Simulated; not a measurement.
# F5YCs2Na, PBE: a self-consistent calculation at fixed positions

Program: an electronic-structure code (development build), plane waves with its own PAW datasets. The cell is a crystal's, with a point defect. It was generated, and needn't be a real material.

## Input

Lengths are in Å, energies in eV and positions fractional. Keys for the starting density, mixing and convergence are left out.

```yaml
crystal:
  lattice:
    - [-0.010173, 4.540142, 4.619538]
    - [4.59938, -0.012164, 4.621529]
    - [4.610308, 4.553061, -0.023092]
  atoms:
    - { symbol: F, position: [0.242309, 0.766126, 0.247664] }
    - { symbol: F, position: [0.264425, 0.748247, 0.753538] }
    - { symbol: F, position: [0.75914, 0.233861, 0.757197] }
    - { symbol: F, position: [0.274458, 0.236588, 0.73238] }
    - { symbol: F, position: [0.740756, 0.746834, 0.268841] }
    - { symbol: "Y", position: [0.013627, 0.00151, 0.006366] }
    - { symbol: Cs, position: [0.246472, 0.244786, 0.265615] }
    - { symbol: Cs, position: [0.776278, 0.736718, 0.760191] }
    - { symbol: Na, position: [0.518118, 0.481935, 0.502003] }
kpoints:
  mp_grid: { grid: [4, 4, 4], shift: [0.5, 0.0, 0.5] }
magnetization:
  spin_polarized: false
scf:
  occupations: { method: gaussian, width: 0.0941 }
  lower_state_search: "off"
hamiltonian:
  pseudopotentials: { kind: paw }
  xc: pbe
basis:
  ecutwfc: 420
```

## Result

- Free energy: -20730.8314 eV per cell, -2303.4257 eV per atom (its zero depends on the PAW datasets)
- Energy extrapolated to zero smearing: -20730.8250 eV per cell
- Valence electrons: 73
- k-points at the start of the run: 32
- Spin: not polarised

Electrons near each atom are the smooth valence density's integral over a sphere (radii in Å: F 0.96, Y 1.40, Cs 1.40, Na 1.40). The spheres may overlap, only waves up to 11 Å⁻¹ are summed, and the values aren't ionic charges.

| Atom | Electrons |
|---|---|
| F 1 | 6.70 |
| F 2 | 6.68 |
| F 3 | 6.69 |
| F 4 | 6.69 |
| F 5 | 6.67 |
| Y 6 | 8.79 |
| Cs 7 | 6.69 |
| Cs 8 | 6.69 |
| Na 9 | 8.36 |

Long-wave Fourier components of the smooth valence density, as its integral over the cell times exp(-iG·r), in electrons:

| h k l | d, Å | Re | Im |
|---|---|---|---|
| 0 0 1 | 5.327 | -1.01 | 6.34 |
| 0 1 0 | 5.311 | 1.60 | 5.56 |
| 1 0 0 | 5.307 | 0.02 | -6.27 |
| 1 1 1 | 5.292 | 0.43 | 5.63 |
| 1 1 0 | 4.632 | 10.7 | -1.22 |
| 0 1 1 | 4.610 | 23.2 | 1.10 |
| 1 0 1 | 4.553 | 10.9 | -1.41 |
| 1 0 -1 | 3.275 | 14.0 | 0.15 |
| 1 2 1 | 3.260 | 13.6 | -0.70 |
| 0 1 -1 | 3.256 | 2.29 | 1.36 |
| 1 1 2 | 3.240 | 13.3 | -1.30 |
| 1 -1 0 | 3.239 | 13.3 | -3.35 |
| 2 1 1 | 3.238 | 1.78 | -3.56 |
| 1 1 -1 | 2.795 | 1.36 | -5.59 |

This state isn't known to be the ground state.
